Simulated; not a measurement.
# B2Na2F6, PBE: a self-consistent calculation at fixed positions

Program: an electronic-structure code (development build), plane waves with its own PAW datasets. The cell is a known structure type with other elements put in, at an estimated volume. It was generated, and needn't be a real material.

## Input

Lengths are in Å, energies in eV and positions fractional. Keys for the starting density, mixing and convergence are left out.

```yaml
crystal:
  lattice:
    - [2.957053, 0.0, 0.0]
    - [1.478526, -4.906654, 0.0]
    - [0.0, 0.0, -7.217223]
  atoms:
    - { symbol: B, position: [0.0, 0.0, 0.0] }
    - { symbol: B, position: [0.0, 0.0, 0.5] }
    - { symbol: Na, position: [0.254, 0.492, 0.75] }
    - { symbol: Na, position: [0.746, 0.508, 0.25] }
    - { symbol: F, position: [0.9276, 0.1448, 0.75] }
    - { symbol: F, position: [0.0724, 0.8552, 0.25] }
    - { symbol: F, position: [0.6273, 0.7454, 0.9424] }
    - { symbol: F, position: [0.3727, 0.2546, 0.4424] }
    - { symbol: F, position: [0.3727, 0.2546, 0.0576] }
    - { symbol: F, position: [0.6273, 0.7454, 0.5576] }
kpoints:
  mp_grid: { grid: [6, 4, 3], shift: [0.0, 0.0, 0.0] }
magnetization:
  spin_polarized: false
scf:
  occupations: { method: gaussian, width: 0.0274 }
  lower_state_search: "off"
hamiltonian:
  pseudopotentials: { kind: paw }
  xc: pbe
basis:
  ecutwfc: 420
```

## Result

- Free energy: -8132.2818 eV per cell, -813.2282 eV per atom (its zero depends on the PAW datasets)
- Energy extrapolated to zero smearing: -8132.2806 eV per cell
- Valence electrons: 66
- k-points at the start of the run: 28
- Spin: not polarised

Electrons near each atom are the smooth valence density's integral over a sphere (radii in Å: B 1.15, Na 1.40, F 0.96). The spheres may overlap, only waves up to 11 Å⁻¹ are summed, and the values aren't ionic charges.

| Atom | Electrons |
|---|---|
| B 1 | 2.10 |
| B 2 | 2.10 |
| Na 3 | 8.43 |
| Na 4 | 8.43 |
| F 5 | 6.66 |
| F 6 | 6.66 |
| F 7 | 6.66 |
| F 8 | 6.66 |
| F 9 | 6.66 |
| F 10 | 6.66 |

Long-wave Fourier components of the smooth valence density, as its integral over the cell times exp(-iG·r), in electrons:

| h k l | d, Å | Re | Im |
|---|---|---|---|
| 0 1 0 | 4.907 | -4.46 | 0.00 |
| 0 1 1 | 4.058 | 1.75 | 0.00 |
| 0 1 -1 | 4.058 | -1.75 | 0.00 |
| 0 0 2 | 3.609 | -5.58 | 0.00 |
| 0 1 2 | 2.907 | 8.02 | 0.00 |
| 0 1 -2 | 2.907 | 8.02 | 0.00 |
| 1 1 0 | 2.831 | -3.78 | 0.00 |
| 1 0 0 | 2.831 | -3.78 | 0.00 |
| 1 0 1 | 2.636 | 3.02 | 0.00 |
| 1 0 -1 | 2.636 | -3.02 | 0.00 |
| 1 1 1 | 2.636 | -3.02 | 0.00 |
| 1 1 -1 | 2.636 | 3.02 | 0.00 |
| 0 2 0 | 2.453 | -8.10 | 0.00 |
| 0 2 1 | 2.323 | 8.05 | 0.00 |

This state isn't known to be the ground state.
